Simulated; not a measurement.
# ReAu2Br6, r2SCAN: a self-consistent calculation at fixed positions

Program: an electronic-structure code (development build), plane waves with its own PAW datasets. The cell is a known structure type with other elements put in, at an estimated volume. It was generated, and needn't be a real material.

## Input

Lengths are in Å, energies in eV and positions fractional. Keys for the starting density, mixing and convergence are left out.

```yaml
crystal:
  lattice:
    - [6.81820667, 0.0, 0.0]
    - [-3.40910383, 5.90474596, 0.0]
    - [-3.40910383, 1.96824865, 5.78478648]
  atoms:
    - { symbol: Re, position: [0.5, 0.5, 0.5001] }
    - { symbol: Au, position: [0.7657, 0.2343, 0.297] }
    - { symbol: Au, position: [0.2343, 0.7657, 0.703] }
    - { symbol: Br, position: [0.37217, 0.26833, 0.25641] }
    - { symbol: Br, position: [0.73167, 0.84743, 0.25641] }
    - { symbol: Br, position: [0.15257, 0.62783, 0.25641] }
    - { symbol: Br, position: [0.62783, 0.73167, 0.74359] }
    - { symbol: Br, position: [0.26833, 0.15257, 0.74359] }
    - { symbol: Br, position: [0.84743, 0.37217, 0.74359] }
kpoints:
  mp_grid: { grid: [3, 3, 3], shift: [0.0, 0.0, 0.0] }
magnetization:
  spin_polarized: false
scf:
  occupations: { method: fermi_dirac }
  lower_state_search: "off"
hamiltonian:
  pseudopotentials: { kind: paw }
  xc: r2scan
basis:
  ecutwfc: 500
```

## Result

- Free energy: -53966.0230 eV per cell, -5996.2248 eV per atom (its zero depends on the PAW datasets)
- Energy extrapolated to zero smearing: -53965.9291 eV per cell
- Valence electrons: 95
- k-points at the start of the run: 14
- Spin: not polarised

Electrons near each atom are the smooth valence density's integral over a sphere (radii in Å: Re 1.40, Au 1.40, Br 1.40). The spheres may overlap, only waves up to 11 Å⁻¹ are summed, and the values aren't ionic charges.

| Atom | Electrons |
|---|---|
| Re 1 | 13.76 |
| Au 2 | 17.68 |
| Au 3 | 17.68 |
| Br 4 | 6.16 |
| Br 5 | 6.16 |
| Br 6 | 6.16 |
| Br 7 | 6.16 |
| Br 8 | 6.16 |
| Br 9 | 6.16 |

Long-wave Fourier components of the smooth valence density, as its integral over the cell times exp(-iG·r), in electrons:

| h k l | d, Å | Re | Im |
|---|---|---|---|
| 0 0 1 | 5.785 | -23.4 | 0.01 |
| 0 1 0 | 5.590 | -11.6 | 0.00 |
| 1 -1 -1 | 5.590 | -11.6 | -0.01 |
| 1 0 0 | 5.590 | -11.6 | 0.00 |
| 0 1 1 | 4.882 | -13.6 | -0.01 |
| 1 -1 0 | 4.882 | -13.6 | 0.00 |
| 1 0 -1 | 4.882 | -13.6 | 0.01 |
| 0 1 -1 | 3.496 | 29.8 | 0.01 |
| 1 -1 -2 | 3.496 | 29.8 | 0.01 |
| 1 0 1 | 3.496 | 29.8 | -0.01 |
| 1 -2 -1 | 3.409 | 26.0 | 0.01 |
| 1 1 0 | 3.409 | 26.0 | 0.00 |
| 2 -1 -1 | 3.409 | 26.0 | 0.01 |
| 0 1 2 | 2.992 | 3.96 | 0.01 |

This state isn't known to be the ground state.
